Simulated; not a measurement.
# Dy4In2Ge4, PBE: a self-consistent calculation at fixed positions

Program: an electronic-structure code (development build), plane waves with its own PAW datasets. The cell is strained, with displaced atoms. It was generated, and needn't be a real material.

## Input

Lengths are in Å, energies in eV and positions fractional. Keys for the starting density, mixing and convergence are left out.

```yaml
crystal:
  lattice:
    - [7.246075, -0.054905, 0.011568]
    - [-0.054905, 7.157538, -0.098375]
    - [0.006611, -0.056217, 4.17437]
  atoms:
    - { symbol: Dy, position: [0.185282, 0.68116, 0.57692] }
    - { symbol: Dy, position: [0.303575, 0.168219, 0.478321] }
    - { symbol: Dy, position: [0.838191, 0.35076, 0.45902] }
    - { symbol: Dy, position: [0.684618, 0.839408, 0.457012] }
    - { symbol: In, position: [0.986501, 0.9906, 0.99019] }
    - { symbol: In, position: [0.479898, 0.460989, 0.974566] }
    - { symbol: Ge, position: [0.376137, 0.910284, 0.993362] }
    - { symbol: Ge, position: [0.12714, 0.403833, 0.949939] }
    - { symbol: Ge, position: [0.602564, 0.102751, 0.949572] }
    - { symbol: Ge, position: [0.847645, 0.58608, 0.05465] }
kpoints:
  mp_grid: { grid: [3, 3, 4], shift: [0.0, 0.0, 0.0] }
magnetization:
  spin_polarized: false
scf:
  occupations: { method: fermi_dirac }
  lower_state_search: "off"
hamiltonian:
  pseudopotentials: { kind: paw }
  xc: pbe
basis:
  ecutwfc: 420
```

## Result

- Free energy: -70786.6060 eV per cell, -7078.6606 eV per atom (its zero depends on the PAW datasets)
- Energy extrapolated to zero smearing: -70785.1242 eV per cell
- Valence electrons: 162
- k-points at the start of the run: 19
- Spin: not polarised

Electrons near each atom are the smooth valence density's integral over a sphere (radii in Å: Dy 1.40, In 1.40, Ge 1.40). The spheres may overlap, only waves up to 11 Å⁻¹ are summed, and the values aren't ionic charges.

| Atom | Electrons |
|---|---|
| Dy 1 | 18.07 |
| Dy 2 | 18.04 |
| Dy 3 | 18.10 |
| Dy 4 | 18.01 |
| In 5 | 11.52 |
| In 6 | 11.59 |
| Ge 7 | 13.43 |
| Ge 8 | 13.30 |
| Ge 9 | 13.39 |
| Ge 10 | 13.31 |

Long-wave Fourier components of the smooth valence density, as its integral over the cell times exp(-iG·r), in electrons:

| h k l | d, Å | Re | Im |
|---|---|---|---|
| 1 0 0 | 7.245 | 0.45 | -2.22 |
| 0 1 0 | 7.155 | 0.10 | -2.31 |
| 1 -1 0 | 5.130 | -18.8 | -3.37 |
| 1 1 0 | 5.053 | -24.4 | -0.89 |
| 0 0 1 | 4.173 | 4.05 | 2.86 |
| 0 1 -1 | 3.648 | 1.37 | -1.21 |
| 2 0 0 | 3.623 | -20.7 | 4.39 |
| 1 0 1 | 3.621 | 9.91 | -0.95 |
| 1 0 -1 | 3.612 | -19.5 | 0.54 |
| 0 2 0 | 3.578 | 5.84 | 8.49 |
| 0 1 1 | 3.563 | -1.94 | -3.20 |
| 1 -1 1 | 3.272 | -2.30 | -11.0 |
| 2 -1 0 | 3.252 | -8.98 | 3.07 |
| 1 1 -1 | 3.245 | 18.1 | -4.02 |

This state isn't known to be the ground state.
